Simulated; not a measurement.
# Ru2Zn6, a composed functional: a self-consistent calculation at fixed positions

Program: an electronic-structure code (development build), plane waves with its own PAW datasets. The cell is strained, with displaced atoms. It was generated, and needn't be a real material.

## Input

Lengths are in Å, energies in eV and positions fractional. Keys for the starting density, mixing and convergence are left out.

```yaml
crystal:
  lattice:
    - [-0.016991, 3.759499, 0.031393]
    - [3.92656, -0.016991, -0.011373]
    - [1.978248, 1.806489, -7.930759]
  atoms:
    - { symbol: Ru, position: [0.117608, 0.104732, 0.763896] }
    - { symbol: Ru, position: [0.877244, 0.885343, 0.231786] }
    - { symbol: Zn, position: [0.520345, 0.985263, 0.008154] }
    - { symbol: Zn, position: [0.007395, 0.506511, 0.991961] }
    - { symbol: Zn, position: [0.751559, 0.236705, 0.502933] }
    - { symbol: Zn, position: [0.248472, 0.743556, 0.504616] }
    - { symbol: Zn, position: [0.625555, 0.631814, 0.739656] }
    - { symbol: Zn, position: [0.368698, 0.359628, 0.262338] }
kpoints:
  mp_grid: { grid: [5, 5, 3], shift: [0.5, 0.5, 0.5] }
magnetization:
  spin_polarized: false
scf:
  occupations: { method: fermi_dirac, width: 0.0395 }
  lower_state_search: "off"
hamiltonian:
  pseudopotentials: { kind: paw }
  xc: { exchange: b88, correlation: lyp }
basis:
  ecutwfc: 420
```

## Result

- Free energy: -31756.2524 eV per cell, -3969.5315 eV per atom (its zero depends on the PAW datasets)
- Energy extrapolated to zero smearing: -31756.2446 eV per cell
- Valence electrons: 104
- k-points at the start of the run: 38
- Spin: not polarised

Electrons near each atom are the smooth valence density's integral over a sphere (radii in Å: Ru 1.40, Zn 1.40). The spheres may overlap, only waves up to 11 Å⁻¹ are summed, and the values aren't ionic charges.

| Atom | Electrons |
|---|---|
| Ru 1 | 15.09 |
| Ru 2 | 15.08 |
| Zn 3 | 11.52 |
| Zn 4 | 11.47 |
| Zn 5 | 11.40 |
| Zn 6 | 11.40 |
| Zn 7 | 11.43 |
| Zn 8 | 11.39 |

Long-wave Fourier components of the smooth valence density, as the integral over the cell of the density times exp(-iG·r), in electrons:

| h k l | d, Å | Re | Im |
|---|---|---|---|
| 0 0 1 | 7.940 | 1.34 | 0.57 |
| 0 0 2 | 3.970 | -4.07 | -1.33 |
| 0 1 1 | 3.817 | 2.68 | 0.76 |
| 0 1 0 | 3.807 | 5.97 | 1.52 |
| 1 0 0 | 3.671 | 3.95 | 0.80 |
| 1 0 1 | 3.644 | 4.73 | 2.07 |
| 0 1 2 | 3.162 | 0.98 | -1.16 |
| 0 1 -1 | 3.145 | 2.33 | 2.28 |
| 1 0 -1 | 3.089 | 0.82 | 0.11 |
| 1 0 2 | 3.041 | 2.32 | 1.99 |
| 1 -1 0 | 2.727 | 1.75 | 2.40 |
| 1 1 1 | 2.703 | 1.48 | 2.07 |
| 0 0 3 | 2.647 | -1.94 | 0.83 |
| 1 -1 -1 | 2.592 | 0.28 | 1.13 |

This state isn't known to be the ground state.
